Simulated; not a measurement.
# S6Ge2Eu2Li, PBE: a self-consistent calculation at fixed positions

Program: an electronic-structure code (development build), plane waves with its own PAW datasets. The system is an isolated atom, molecule or cluster in a periodic box.

## Input

Lengths are in Å, energies in eV and positions fractional. Keys for the starting density, mixing and convergence are left out.

```yaml
crystal:
  lattice:
    - [15.576165, 0.0, 0.0]
    - [0.0, 16.721199, 0.0]
    - [0.0, 0.0, 17.861351]
  atoms:
    - { symbol: S, position: [0.505854637, 0.516446091, 0.531071554] }
    - { symbol: Ge, position: [0.450371752, 0.445772487, 0.606625029] }
    - { symbol: S, position: [0.393929555, 0.343803021, 0.561744657] }
    - { symbol: S, position: [0.550491756, 0.412988303, 0.688293195] }
    - { symbol: S, position: [0.357437439, 0.513564811, 0.669513082] }
    - { symbol: Eu, position: [0.596766076, 0.667039147, 0.559093854], spin: 7 }
    - { symbol: Eu, position: [0.44823989, 0.398413503, 0.415493527], spin: 7 }
    - { symbol: Li, position: [0.642562561, 0.462829982, 0.502837758] }
    - { symbol: S, position: [0.597169542, 0.332960853, 0.492623244] }
    - { symbol: S, position: [0.533256947, 0.509495852, 0.311706805] }
    - { symbol: Ge, position: [0.594687792, 0.613928991, 0.35352845] }
kpoints:
  mp_grid: { grid: [1, 1, 1], shift: [0.0, 0.0, 0.0] }
magnetization:
  spin_polarized: true
scf:
  occupations: { method: fermi_dirac }
hamiltonian:
  pseudopotentials: { kind: paw }
  xc: pbe
total_charge: -1
basis:
  ecutwfc: 420
```

## Result

- Free energy: -31742.5936 eV per cell, -2885.6903 eV per atom (its zero depends on the PAW datasets)
- Energy extrapolated to zero smearing: -31742.4540 eV per cell
- Valence electrons: 102
- k-points at the start of the run: 1
- Spin: collinear
- Total spin moment of the cell: about 12.1 μB

Electrons near each atom are the smooth valence density's integral over a sphere (radii in Å: S 1.32, Ge 1.40, Eu 1.40, Li 1.40). The spheres may overlap, only waves up to 11 Å⁻¹ are summed, and the values aren't ionic charges. The spin moments are the program's own, from other spheres that don't overlap.

| Atom | Electrons | Spin moment, μB |
|---|---|---|
| S 1 | 5.64 | -0.02 |
| Ge 2 | 13.97 | 0.00 |
| S 3 | 5.39 | -0.14 |
| S 4 | 5.17 | -0.31 |
| S 5 | 5.23 | -0.24 |
| Eu 6 | 14.74 | 6.93 |
| Eu 7 | 14.76 | 6.72 |
| Li 8 | 2.72 | 0.00 |
| S 9 | 5.11 | -0.32 |
| S 10 | 5.34 | -0.03 |
| Ge 11 | 12.76 | -0.07 |

Long-wave Fourier components of the smooth valence density, as its integral over the cell times exp(-iG·r), in electrons:

| h k l | d, Å | Re | Im |
|---|---|---|---|
| 0 0 1 | 17.861 | -76.6 | 4.01 |
| 0 1 0 | 16.721 | -77.1 | -3.75 |
| 1 0 0 | 15.576 | -86.2 | 8.32 |
| 0 1 1 | 12.207 | 60.6 | 1.07 |
| 0 1 -1 | 12.207 | 51.5 | 6.99 |
| 1 0 1 | 11.739 | 72.7 | -8.83 |
| 1 0 -1 | 11.739 | 56.8 | -4.86 |
| 1 1 0 | 11.397 | 50.4 | 2.25 |
| 1 -1 0 | 11.397 | 81.3 | -7.10 |
| 1 1 1 | 9.608 | -47.0 | 0.67 |
| 1 1 -1 | 9.608 | -23.8 | -5.44 |
| 1 -1 1 | 9.608 | -64.4 | 5.95 |
| 1 -1 -1 | 9.608 | -56.7 | 6.81 |
| 0 0 2 | 8.931 | 24.8 | -7.58 |

This state isn't known to be the ground state.
